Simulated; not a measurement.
# SrSb2O6, Hartree-Fock: a self-consistent calculation at fixed positions

Program: an electronic-structure code (development build), plane waves with its own PAW datasets. The cell is strained, with displaced atoms. It was generated, and needn't be a real material.

## Input

Lengths are in Å, energies in eV and positions fractional. Keys for the starting density, mixing and convergence are left out.

```yaml
crystal:
  lattice:
    - [2.672854, 4.600604, -0.014723]
    - [-2.670438, 4.599209, -0.015245]
    - [0.000531, -0.017609, 5.439249]
  atoms:
    - { symbol: Sr, position: [0.994735, 0.964222, 0.023585] }
    - { symbol: Sb, position: [0.331429, 0.335467, 0.476998] }
    - { symbol: Sb, position: [0.654057, 0.655693, 0.455301] }
    - { symbol: O, position: [0.366881, 0.608834, 0.306564] }
    - { symbol: O, position: [0.976966, 0.393208, 0.308375] }
    - { symbol: O, position: [0.656276, 0.010709, 0.290904] }
    - { symbol: O, position: [0.039445, 0.618093, 0.68081] }
    - { symbol: O, position: [0.588911, 0.387109, 0.689933] }
    - { symbol: O, position: [0.392604, 0.981961, 0.680432] }
kpoints:
  mp_grid: { grid: [2, 2, 2], shift: [0, 0, 0] }
magnetization:
  spin_polarized: false
scf:
  occupations: { method: fermi_dirac }
hamiltonian:
  pseudopotentials: { kind: paw }
  xc: hf
basis:
  ecutwfc: 420
```

## Result

The hybrid ran on the mesh above. Its free energy and density were then corrected to a 4×4×4 mesh, by adding the change that a PBE run showed between the two meshes.

- Free energy: -19706.5648 eV per cell, -2189.6183 eV per atom (its zero depends on the PAW datasets)
- Valence electrons: 76
- k-points at the start of the run: 8
- Spin: not polarised

Electrons near each atom are the smooth valence density's integral over a sphere (radii in Å: Sr 1.40, Sb 1.40, O 0.95). The spheres may overlap, only waves up to 11 Å⁻¹ are summed, and the values aren't ionic charges.

| Atom | Electrons |
|---|---|
| Sr 1 | 8.00 |
| Sb 2 | 14.28 |
| Sb 3 | 13.97 |
| O 4 | 6.10 |
| O 5 | 6.03 |
| O 6 | 5.88 |
| O 7 | 5.87 |
| O 8 | 5.90 |
| O 9 | 5.81 |

Long-wave Fourier components of the smooth valence density, as its integral over the cell times exp(-iG·r), in electrons:

| h k l | d, Å | Re | Im |
|---|---|---|---|
| 0 0 1 | 5.439 | -28.4 | -6.32 |
| 1 0 0 | 4.622 | -9.92 | -0.88 |
| 0 1 0 | 4.619 | -11.2 | 1.63 |
| 1 1 0 | 4.600 | -5.59 | 4.28 |
| 1 0 -1 | 3.527 | 12.8 | 2.21 |
| 0 1 -1 | 3.527 | 17.3 | -0.09 |
| 1 1 -1 | 3.524 | 15.1 | 0.34 |
| 1 0 1 | 3.517 | 20.3 | 1.21 |
| 0 1 1 | 3.515 | 17.9 | 2.75 |
| 1 1 1 | 3.501 | 13.4 | 1.84 |
| 0 0 2 | 2.720 | -0.39 | 3.61 |
| 1 -1 0 | 2.672 | 7.45 | 1.00 |
| 2 1 0 | 2.660 | 7.81 | 1.93 |
| 1 2 0 | 2.659 | 7.78 | 2.94 |

This state isn't known to be the ground state.
